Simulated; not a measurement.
# Ca2Cr2O8, r2SCAN: a self-consistent calculation at fixed positions

Program: an electronic-structure code (development build), plane waves with its own PAW datasets. The cell matches entry 1010939 of the Crystallography Open Database, at 0.988 times its volume per atom.

## Input

Lengths are in Å, energies in eV and positions fractional. Keys for the starting density, mixing and convergence are left out.

```yaml
crystal:
  lattice:
    - [-3.610585, 3.610585, 3.157394]
    - [3.610585, -3.610585, 3.157394]
    - [3.610585, 3.610585, -3.157394]
  atoms:
    - { symbol: Ca, position: [0.0, 0.0, 0.0] }
    - { symbol: Ca, position: [0.75, 0.25, 0.5] }
    - { symbol: Cr, position: [0.5, 0.5, 0.0] }
    - { symbol: Cr, position: [0.25, 0.75, 0.5] }
    - { symbol: O, position: [0.51, 0.34, 0.17] }
    - { symbol: O, position: [0.09, 0.42, 0.33] }
    - { symbol: O, position: [0.17, 0.34, 0.83] }
    - { symbol: O, position: [0.09, 0.76, 0.67] }
    - { symbol: O, position: [0.24, 0.91, 0.33] }
    - { symbol: O, position: [0.66, 0.49, 0.83] }
    - { symbol: O, position: [0.58, 0.91, 0.67] }
    - { symbol: O, position: [0.66, 0.83, 0.17] }
kpoints:
  mp_grid: { grid: [4, 4, 4], shift: [0.0, 0.0, 0.0] }
magnetization:
  spin_polarized: false
scf:
  occupations: { method: tetrahedron }
  lower_state_search: "off"
hamiltonian:
  pseudopotentials: { kind: paw }
  xc: r2scan
basis:
  ecutwfc: 500
```

## Result

- Free energy: -14966.2793 eV per cell, -1247.1899 eV per atom (its zero depends on the PAW datasets)
- Valence electrons: 96
- k-points at the start of the run: 13
- Spin: not polarised

Electrons near each atom are the smooth valence density's integral over a sphere (radii in Å: Ca 1.40, Cr 1.40, O 0.95). The spheres may overlap, only waves up to 11 Å⁻¹ are summed, and the values aren't ionic charges.

| Atom | Electrons |
|---|---|
| Ca 1 | 8.43 |
| Ca 2 | 8.43 |
| Cr 3 | 17.85 |
| Cr 4 | 17.85 |
| O 5 | 5.81 |
| O 6 | 5.81 |
| O 7 | 5.81 |
| O 8 | 5.81 |
| O 9 | 5.81 |
| O 10 | 5.81 |
| O 11 | 5.81 |
| O 12 | 5.81 |

Long-wave Fourier components of the smooth valence density, as its integral over the cell times exp(-iG·r), in electrons:

| h k l | d, Å | Re | Im |
|---|---|---|---|
| 1 0 0 | 4.754 | -7.79 | -7.79 |
| 1 0 -1 | 4.754 | -7.79 | 7.79 |
| 0 1 0 | 4.754 | -7.79 | 7.79 |
| 0 1 -1 | 4.754 | -7.79 | -7.79 |
| 1 -1 1 | 3.611 | 42.2 | 0.00 |
| 1 -1 -1 | 3.611 | 42.2 | 0.00 |
| 1 0 1 | 2.875 | -10.7 | 10.7 |
| 1 0 -2 | 2.875 | -10.7 | -10.7 |
| 2 -1 0 | 2.875 | -10.7 | 10.7 |
| 0 1 1 | 2.875 | -10.7 | -10.7 |
| 0 1 -2 | 2.875 | -10.7 | 10.7 |
| 1 -2 0 | 2.875 | -10.7 | 10.7 |
| 1 -2 1 | 2.875 | -10.7 | -10.7 |
| 2 -1 -1 | 2.875 | -10.7 | -10.7 |

This state isn't known to be the ground state.
